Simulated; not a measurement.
# V6Ag4Ge6, PBE: a self-consistent calculation at fixed positions

Program: an electronic-structure code (development build), plane waves with its own PAW datasets. The cell is a known structure type with other elements put in, then strained and with its atoms displaced. It was generated, and needn't be a real material.

## Input

Lengths are in Å, energies in eV and positions fractional. Keys for the starting density, mixing and convergence are left out.

```yaml
crystal:
  lattice:
    - [6.244186, -0.116494, -0.132394]
    - [-0.116494, 6.446289, 0.096022]
    - [-0.133338, 0.096707, 6.243665]
  atoms:
    - { symbol: V, position: [0.782673, 0.242867, 0.224201] }
    - { symbol: V, position: [0.233559, 0.778192, 0.763475] }
    - { symbol: Ag, position: [0.981639, 0.008109, 0.003765] }
    - { symbol: Ag, position: [0.458056, 0.988646, 0.518229] }
    - { symbol: Ag, position: [0.511455, 0.487343, 0.05259] }
    - { symbol: Ag, position: [0.989723, 0.538936, 0.455053] }
    - { symbol: Ge, position: [0.283599, 0.277456, 0.294764] }
    - { symbol: Ge, position: [0.258595, 0.215892, 0.787338] }
    - { symbol: Ge, position: [0.765357, 0.750068, 0.746484] }
    - { symbol: Ge, position: [0.722642, 0.728055, 0.246063] }
    - { symbol: V, position: [0.999004, 0.997658, 0.51262] }
    - { symbol: V, position: [0.467698, 0.010453, 0.004813] }
    - { symbol: V, position: [0.505746, 0.506841, 0.494783] }
    - { symbol: V, position: [0.993744, 0.523926, 0.005286] }
    - { symbol: Ge, position: [0.238983, 0.742574, 0.231944] }
    - { symbol: Ge, position: [0.757403, 0.270847, 0.797419] }
kpoints:
  mp_grid: { grid: [3, 3, 3], shift: [0.5, 0.5, 0.5] }
magnetization:
  spin_polarized: false
scf:
  occupations: { method: fermi_dirac }
  lower_state_search: "off"
hamiltonian:
  pseudopotentials: { kind: paw }
  xc: pbe
basis:
  ecutwfc: 420
```

## Result

- Free energy: -73598.4158 eV per cell, -4599.9010 eV per atom (its zero depends on the PAW datasets)
- Energy extrapolated to zero smearing: -73598.1034 eV per cell
- Valence electrons: 238
- k-points at the start of the run: 14
- Spin: not polarised

Electrons near each atom are the smooth valence density's integral over a sphere (radii in Å: V 1.40, Ag 1.40, Ge 1.40). The spheres may overlap, only waves up to 11 Å⁻¹ are summed, and the values aren't ionic charges.

| Atom | Electrons |
|---|---|
| V 1 | 12.27 |
| V 2 | 12.24 |
| Ag 3 | 18.42 |
| Ag 4 | 18.32 |
| Ag 5 | 18.45 |
| Ag 6 | 18.35 |
| Ge 7 | 13.21 |
| Ge 8 | 13.17 |
| Ge 9 | 13.06 |
| Ge 10 | 13.29 |
| V 11 | 12.13 |
| V 12 | 12.33 |
| V 13 | 12.23 |
| V 14 | 12.37 |
| Ge 15 | 13.22 |
| Ge 16 | 13.07 |

Long-wave Fourier components of the smooth valence density, as its integral over the cell times exp(-iG·r), in electrons:

| h k l | d, Å | Re | Im |
|---|---|---|---|
| 0 1 0 | 6.441 | -0.28 | 5.08 |
| 0 0 1 | 6.237 | 7.35 | -9.16 |
| 1 0 0 | 6.237 | 1.47 | -1.66 |
| 1 -1 0 | 4.563 | 3.69 | -18.3 |
| 0 1 1 | 4.548 | 3.27 | 9.62 |
| 1 0 -1 | 4.505 | 2.88 | 3.86 |
| 0 1 -1 | 4.417 | -1.51 | -26.9 |
| 1 1 0 | 4.403 | 0.04 | -5.19 |
| 1 0 1 | 4.321 | 1.41 | 10.3 |
| 1 -1 -1 | 3.776 | 1.96 | 3.83 |
| 1 1 -1 | 3.613 | 18.9 | 4.22 |
| 1 -1 1 | 3.596 | 17.2 | 0.58 |
| 1 1 1 | 3.581 | 28.1 | -1.91 |
| 0 2 0 | 3.220 | 10.6 | -7.42 |

This state isn't known to be the ground state.
